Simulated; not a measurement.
# Ir4Lu4Si4, a composed functional: a self-consistent calculation at fixed positions

Program: an electronic-structure code (development build), plane waves with its own PAW datasets. The cell is strained, with displaced atoms. It was generated, and needn't be a real material.

## Input

Lengths are in Å, energies in eV and positions fractional. Keys for the starting density, mixing and convergence are left out.

```yaml
crystal:
  lattice:
    - [6.66785, 0.068464, 0.005531]
    - [0.042574, 4.126243, 0.029048]
    - [0.006186, 0.052242, 7.417375]
  atoms:
    - { symbol: Ir, position: [0.345943, 0.205882, 0.462274] }
    - { symbol: Ir, position: [0.162683, 0.662473, 0.944638] }
    - { symbol: Ir, position: [0.837718, 0.291188, 0.05821] }
    - { symbol: Ir, position: [0.679997, 0.744796, 0.540008] }
    - { symbol: Lu, position: [0.016125, 0.313245, 0.684481] }
    - { symbol: Lu, position: [0.498303, 0.767017, 0.203904] }
    - { symbol: Lu, position: [0.497773, 0.282195, 0.814421] }
    - { symbol: Lu, position: [0.026452, 0.783224, 0.316956] }
    - { symbol: Si, position: [0.211876, 0.246026, 0.1043] }
    - { symbol: Si, position: [0.296778, 0.698684, 0.625558] }
    - { symbol: Si, position: [0.702074, 0.231767, 0.414597] }
    - { symbol: Si, position: [0.82286, 0.752032, 0.877169] }
kpoints:
  mp_grid: { grid: [3, 4, 3], shift: [0.0, 0.0, 0.5] }
magnetization:
  spin_polarized: false
scf:
  occupations: { method: fermi_dirac }
  lower_state_search: "off"
hamiltonian:
  pseudopotentials: { kind: paw }
  xc:
    exchange: { pbe: { weight: 1.0, kappa: 0.568, mu: 0.2297 } }
    correlation: { pbe: { weight: 1.0, beta: 0.0507 } }
basis:
  ecutwfc: 420
```

## Result

- Free energy: -109344.6767 eV per cell, -9112.0564 eV per atom (its zero depends on the PAW datasets)
- Energy extrapolated to zero smearing: -109344.5925 eV per cell
- Valence electrons: 184
- k-points at the start of the run: 19
- Spin: not polarised

Electrons near each atom are the smooth valence density's integral over a sphere (radii in Å: Ir 1.40, Lu 1.40, Si 1.40). The spheres may overlap, only waves up to 11 Å⁻¹ are summed, and the values aren't ionic charges.

| Atom | Electrons |
|---|---|
| Ir 1 | 16.30 |
| Ir 2 | 16.53 |
| Ir 3 | 16.14 |
| Ir 4 | 16.36 |
| Lu 5 | 23.28 |
| Lu 6 | 23.06 |
| Lu 7 | 23.11 |
| Lu 8 | 23.05 |
| Si 9 | 4.17 |
| Si 10 | 4.00 |
| Si 11 | 4.15 |
| Si 12 | 3.91 |

Long-wave Fourier components of the smooth valence density, as its integral over the cell times exp(-iG·r), in electrons:

| h k l | d, Å | Re | Im |
|---|---|---|---|
| 0 0 1 | 7.417 | -4.20 | 0.07 |
| 1 0 0 | 6.667 | 0.68 | -5.67 |
| 1 0 1 | 4.962 | -1.04 | 1.93 |
| 1 0 -1 | 4.955 | -3.37 | -1.34 |
| 0 1 0 | 4.125 | -12.8 | 0.29 |
| 0 0 2 | 3.708 | -14.8 | 2.81 |
| 0 1 1 | 3.627 | 40.3 | -22.3 |
| 0 1 -1 | 3.584 | -61.5 | 14.2 |
| 1 1 0 | 3.541 | -8.38 | 2.17 |
| 1 -1 0 | 3.476 | -7.27 | -1.19 |
| 2 0 0 | 3.333 | 45.9 | -6.44 |
| 1 0 2 | 3.243 | 19.1 | 0.83 |
| 1 0 -2 | 3.239 | -14.2 | 7.81 |
| 1 1 1 | 3.211 | 20.1 | -5.69 |

This state isn't known to be the ground state.
